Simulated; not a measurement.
# Ir4Er2, PBE: a self-consistent calculation at fixed positions

Program: an electronic-structure code (development build), plane waves with its own PAW datasets. The cell is disordered. It was generated, and needn't be a real material.

## Input

Lengths are in Å, energies in eV and positions fractional. Keys for the starting density, mixing and convergence are left out.

```yaml
crystal:
  lattice:
    - [4.421527, 0.190441, 0.77342]
    - [-0.834086, 5.296323, -0.254474]
    - [-1.041087, -0.125593, 4.310333]
  atoms:
    - { symbol: Ir, position: [0.100641, 0.714663, 0.983373] }
    - { symbol: Ir, position: [0.043509, 0.014874, 0.471134] }
    - { symbol: Ir, position: [0.000238, 0.487371, 0.497684] }
    - { symbol: Ir, position: [0.040181, 0.257681, 0.032966] }
    - { symbol: Er, position: [0.518535, 0.759462, 0.450936] }
    - { symbol: Er, position: [0.52302, 0.272234, 0.734501] }
kpoints:
  mp_grid: { grid: [4, 4, 4], shift: [0.0, 0.0, 0.5] }
magnetization:
  spin_polarized: false
scf:
  occupations: { method: fermi_dirac }
  lower_state_search: "off"
hamiltonian:
  pseudopotentials: { kind: paw }
  xc: pbe
basis:
  ecutwfc: 420
```

## Result

- Free energy: -71912.4706 eV per cell, -11985.4118 eV per atom (its zero depends on the PAW datasets)
- Energy extrapolated to zero smearing: -71911.9695 eV per cell
- Valence electrons: 112
- k-points at the start of the run: 32
- Spin: not polarised

Electrons near each atom are the smooth valence density's integral over a sphere (radii in Å: Ir 1.40, Er 1.40). The spheres may overlap, only waves up to 11 Å⁻¹ are summed, and the values aren't ionic charges.

| Atom | Electrons |
|---|---|
| Ir 1 | 16.24 |
| Ir 2 | 16.48 |
| Ir 3 | 16.64 |
| Ir 4 | 16.54 |
| Er 5 | 20.51 |
| Er 6 | 20.54 |

Long-wave Fourier components of the smooth valence density, as its integral over the cell times exp(-iG·r), in electrons:

| h k l | d, Å | Re | Im |
|---|---|---|---|
| 0 1 0 | 5.324 | -5.31 | -2.61 |
| 1 0 0 | 4.450 | 14.0 | -10.1 |
| 0 0 1 | 4.422 | -18.7 | 8.41 |
| 1 -1 0 | 3.640 | -5.77 | 2.61 |
| 0 1 -1 | 3.481 | -20.4 | -7.24 |
| 0 1 1 | 3.328 | 13.1 | -15.9 |
| 1 0 -1 | 3.252 | 15.9 | 5.75 |
| 1 1 0 | 3.226 | 2.04 | -5.46 |
| 1 0 1 | 3.032 | 11.3 | -20.5 |
| 1 -1 -1 | 2.847 | -26.2 | -5.18 |
| 1 -1 1 | 2.775 | 14.5 | -10.9 |
| 1 1 -1 | 2.709 | 23.7 | 11.1 |
| 0 2 0 | 2.662 | -25.6 | 2.12 |
| 1 1 1 | 2.514 | -15.6 | 17.9 |

This state isn't known to be the ground state.
